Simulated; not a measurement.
# Cs2Sm2Mn2S6, a composed functional: a self-consistent calculation at fixed positions

Program: an electronic-structure code (development build), plane waves with its own PAW datasets. The cell is a known structure type with other elements put in, then strained and with its atoms displaced. It was generated, and needn't be a real material.

## Input

Lengths are in Å, energies in eV and positions fractional. Keys for the starting density, mixing and convergence are left out.

```yaml
crystal:
  lattice:
    - [4.100677, 0.050757, -0.086913]
    - [1.956757, -7.501848, -0.113607]
    - [0.22888, -0.100199, -11.180046]
  atoms:
    - { symbol: Cs, position: [0.802235, 0.503925, 0.740797] }
    - { symbol: Cs, position: [0.24595, 0.483478, 0.260218] }
    - { symbol: Sm, position: [0.03319, 0.953862, 0.01183] }
    - { symbol: Sm, position: [0.959612, 0.99242, 0.505392] }
    - { symbol: Mn, position: [0.517542, 0.083389, 0.725804] }
    - { symbol: Mn, position: [0.521019, 0.916833, 0.259231] }
    - { symbol: S, position: [0.36539, 0.239862, 0.951512] }
    - { symbol: S, position: [0.633443, 0.777896, 0.442997] }
    - { symbol: S, position: [0.62186, 0.754949, 0.063052] }
    - { symbol: S, position: [0.285436, 0.28145, 0.568906] }
    - { symbol: S, position: [0.063523, 0.908467, 0.762946] }
    - { symbol: S, position: [0.992991, 0.094006, 0.259572] }
kpoints:
  mp_grid: { grid: [5, 3, 2], shift: [0.0, 0.0, 0.0] }
magnetization:
  spin_polarized: false
scf:
  occupations: { method: fermi_dirac }
  lower_state_search: "off"
hamiltonian:
  pseudopotentials: { kind: paw }
  xc:
    exchange: { pbe: { weight: 1.0, kappa: 0.639, mu: 0.2264 } }
    correlation: pbesol
basis:
  ecutwfc: 420
```

## Result

- Free energy: -41119.0123 eV per cell, -3426.5844 eV per atom (its zero depends on the PAW datasets)
- Energy extrapolated to zero smearing: -41118.1228 eV per cell
- Valence electrons: 116
- k-points at the start of the run: 16
- Spin: not polarised

Electrons near each atom are the smooth valence density's integral over a sphere (radii in Å: Cs 1.40, Sm 1.40, Mn 1.40, S 1.32). The spheres may overlap, only waves up to 11 Å⁻¹ are summed, and the values aren't ionic charges.

| Atom | Electrons |
|---|---|
| Cs 1 | 6.70 |
| Cs 2 | 6.68 |
| Sm 3 | 13.71 |
| Sm 4 | 13.72 |
| Mn 5 | 14.21 |
| Mn 6 | 14.39 |
| S 7 | 5.12 |
| S 8 | 5.41 |
| S 9 | 5.38 |
| S 10 | 5.27 |
| S 11 | 5.31 |
| S 12 | 5.33 |

Long-wave Fourier components of the smooth valence density, as its integral over the cell times exp(-iG·r), in electrons:

| h k l | d, Å | Re | Im |
|---|---|---|---|
| 0 0 1 | 11.171 | -3.73 | -0.82 |
| 0 1 0 | 7.524 | 46.5 | 3.97 |
| 0 1 1 | 6.297 | 13.1 | 2.53 |
| 0 1 -1 | 6.186 | -16.3 | 5.23 |
| 0 0 2 | 5.586 | -7.91 | -4.98 |
| 0 1 2 | 4.526 | 2.98 | 1.65 |
| 0 1 -2 | 4.445 | 7.79 | 6.26 |
| 1 0 0 | 3.979 | -2.51 | 0.71 |
| 1 1 0 | 3.928 | -7.30 | 4.73 |
| 1 0 1 | 3.791 | -1.97 | -3.23 |
| 0 2 0 | 3.762 | 28.2 | 9.83 |
| 1 1 1 | 3.759 | -4.90 | -2.32 |
| 0 0 3 | 3.724 | 9.20 | -0.42 |
| 1 0 -1 | 3.707 | 3.41 | -6.14 |

This state isn't known to be the ground state.
